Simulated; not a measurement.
# O6Tl6F2C2, a composed functional: a self-consistent calculation at fixed positions

Program: an electronic-structure code (development build), plane waves with its own PAW datasets. The cell is disordered. It was generated, and needn't be a real material.

## Input

Lengths are in Å, energies in eV and positions fractional. Keys for the starting density, mixing and convergence are left out.

```yaml
crystal:
  lattice:
    - [6.824383, 1.037372, -0.628188]
    - [0.340137, 6.79809, 0.153568]
    - [1.025009, 0.290916, 7.059974]
  atoms:
    - { symbol: O, position: [0.040764, 0.022598, 0.847253] }
    - { symbol: O, position: [0.846324, 0.597496, 0.021314] }
    - { symbol: O, position: [0.734522, 0.601532, 0.61018] }
    - { symbol: O, position: [0.790982, 0.255199, 0.972737] }
    - { symbol: O, position: [0.512314, 0.326911, 0.568118] }
    - { symbol: O, position: [0.171755, 0.479525, 0.58858] }
    - { symbol: Tl, position: [0.16344, 0.885086, 0.202621] }
    - { symbol: Tl, position: [0.400432, 0.598461, 0.84936] }
    - { symbol: Tl, position: [0.271957, 0.350533, 0.228353] }
    - { symbol: Tl, position: [0.660575, 0.960152, 0.787478] }
    - { symbol: F, position: [0.293788, 0.132844, 0.916924] }
    - { symbol: F, position: [0.837613, 0.588946, 0.321043] }
    - { symbol: C, position: [0.448434, 0.724455, 0.468349] }
    - { symbol: C, position: [0.109275, 0.818124, 0.603346] }
    - { symbol: Tl, position: [0.666992, 0.979431, 0.254177] }
    - { symbol: Tl, position: [0.921786, 0.225125, 0.510843] }
kpoints:
  mp_grid: { grid: [3, 3, 3], shift: [0.5, 0.5, 0.5] }
magnetization:
  spin_polarized: false
scf:
  occupations: { method: fermi_dirac }
  lower_state_search: "off"
hamiltonian:
  pseudopotentials: { kind: paw }
  xc: { exchange: pbe, correlation: vwn5 }
basis:
  ecutwfc: 420
```

## Result

- Free energy: -74814.2132 eV per cell, -4675.8883 eV per atom (its zero depends on the PAW datasets)
- Energy extrapolated to zero smearing: -74813.9861 eV per cell
- Valence electrons: 136
- k-points at the start of the run: 14
- Spin: not polarised

Electrons near each atom are the smooth valence density's integral over a sphere (radii in Å: O 0.95, Tl 1.40, F 0.96, C 1.06). The spheres may overlap, only waves up to 11 Å⁻¹ are summed, and the values aren't ionic charges.

| Atom | Electrons |
|---|---|
| O 1 | 5.25 |
| O 2 | 5.19 |
| O 3 | 5.25 |
| O 4 | 5.22 |
| O 5 | 5.28 |
| O 6 | 5.27 |
| Tl 7 | 11.15 |
| Tl 8 | 11.13 |
| Tl 9 | 11.14 |
| Tl 10 | 11.10 |
| F 11 | 6.58 |
| F 12 | 6.52 |
| C 13 | 2.98 |
| C 14 | 2.97 |
| Tl 15 | 11.14 |
| Tl 16 | 11.11 |

Long-wave Fourier components of the smooth valence density, as its integral over the cell times exp(-iG·r), in electrons:

| h k l | d, Å | Re | Im |
|---|---|---|---|
| 0 0 1 | 7.115 | -0.68 | 0.55 |
| 1 0 0 | 6.789 | 1.30 | 3.02 |
| 0 1 0 | 6.663 | 3.66 | -2.49 |
| 1 1 0 | 5.295 | -0.06 | 2.67 |
| 1 0 1 | 5.026 | -8.82 | -15.7 |
| 0 1 1 | 5.016 | 11.2 | 1.34 |
| 1 0 -1 | 4.805 | -0.48 | 1.60 |
| 0 1 -1 | 4.724 | 11.3 | 4.91 |
| 1 1 1 | 4.427 | 2.41 | 12.3 |
| 1 -1 0 | 4.353 | 6.08 | 10.0 |
| 1 1 -1 | 4.089 | -4.01 | -11.3 |
| 1 -1 -1 | 3.731 | 13.5 | -10.1 |
| 1 -1 1 | 3.696 | -6.92 | -3.57 |
| 0 0 2 | 3.558 | -8.08 | 4.60 |

This state isn't known to be the ground state.
